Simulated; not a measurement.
# Cl5IAl2, PBE: a self-consistent calculation at fixed positions

Program: an electronic-structure code (development build), plane waves with its own PAW datasets. The cell is a crystal's, with a point defect. It was generated, and needn't be a real material.

## Input

Lengths are in Å, energies in eV and positions fractional. Keys for the starting density, mixing and convergence are left out.

```yaml
crystal:
  lattice:
    - [3.188267, 5.3741, 0.060219]
    - [2.986931, -5.257752, -0.207459]
    - [2.15573, -0.114839, -5.970171]
  atoms:
    - { symbol: Cl, position: [0.422482, 0.057899, 0.228579] }
    - { symbol: Cl, position: [0.932672, 0.57688, 0.773608] }
    - { symbol: I, position: [0.576083, 0.941605, 0.781587] }
    - { symbol: Cl, position: [0.074167, 0.426622, 0.215777] }
    - { symbol: Cl, position: [0.216816, 0.204776, 0.772126] }
    - { symbol: Cl, position: [0.785423, 0.786149, 0.235186] }
    - { symbol: Al, position: [0.160838, 0.821703, 0.997327] }
    - { symbol: Al, position: [0.828851, 0.165851, 0.992776] }
kpoints:
  mp_grid: { grid: [4, 4, 3], shift: [0.0, 0.5, 0.0] }
magnetization:
  spin_polarized: false
scf:
  occupations: { method: fermi_dirac }
  lower_state_search: "off"
hamiltonian:
  pseudopotentials: { kind: paw }
  xc: pbe
basis:
  ecutwfc: 420
```

## Result

- Free energy: -13994.8194 eV per cell, -1749.3524 eV per atom (its zero depends on the PAW datasets)
- Energy extrapolated to zero smearing: -13994.8194 eV per cell
- Valence electrons: 58
- k-points at the start of the run: 24
- Spin: not polarised

Electrons near each atom are the smooth valence density's integral over a sphere (radii in Å: Cl 1.28, I 1.40, Al 1.40). The spheres may overlap, only waves up to 11 Å⁻¹ are summed, and the values aren't ionic charges.

| Atom | Electrons |
|---|---|
| Cl 1 | 6.25 |
| Cl 2 | 6.29 |
| I 3 | 15.38 |
| Cl 4 | 6.29 |
| Cl 5 | 6.28 |
| Cl 6 | 6.25 |
| Al 7 | 2.49 |
| Al 8 | 2.46 |

Long-wave Fourier components of the smooth valence density, as its integral over the cell times exp(-iG·r), in electrons:

| h k l | d, Å | Re | Im |
|---|---|---|---|
| 0 0 1 | 5.911 | 10.8 | 8.57 |
| 1 -1 0 | 5.308 | -10.3 | 5.95 |
| 1 0 0 | 5.175 | -3.46 | 3.62 |
| 0 1 0 | 4.947 | 12.3 | 3.21 |
| 1 0 1 | 4.649 | -2.48 | -6.37 |
| 0 1 1 | 4.641 | 1.89 | 8.07 |
| 1 -1 -1 | 4.056 | 1.80 | 6.80 |
| 1 -1 1 | 3.850 | -7.74 | -3.53 |
| 1 0 -1 | 3.417 | 2.19 | 6.52 |
| 0 1 -1 | 3.288 | 3.19 | -6.24 |
| 2 -1 0 | 3.089 | 2.19 | -6.53 |
| 1 1 1 | 3.060 | -2.19 | -6.20 |
| 0 1 2 | 3.025 | -8.73 | 1.06 |
| 1 0 2 | 2.982 | 2.54 | -5.65 |

This state isn't known to be the ground state.
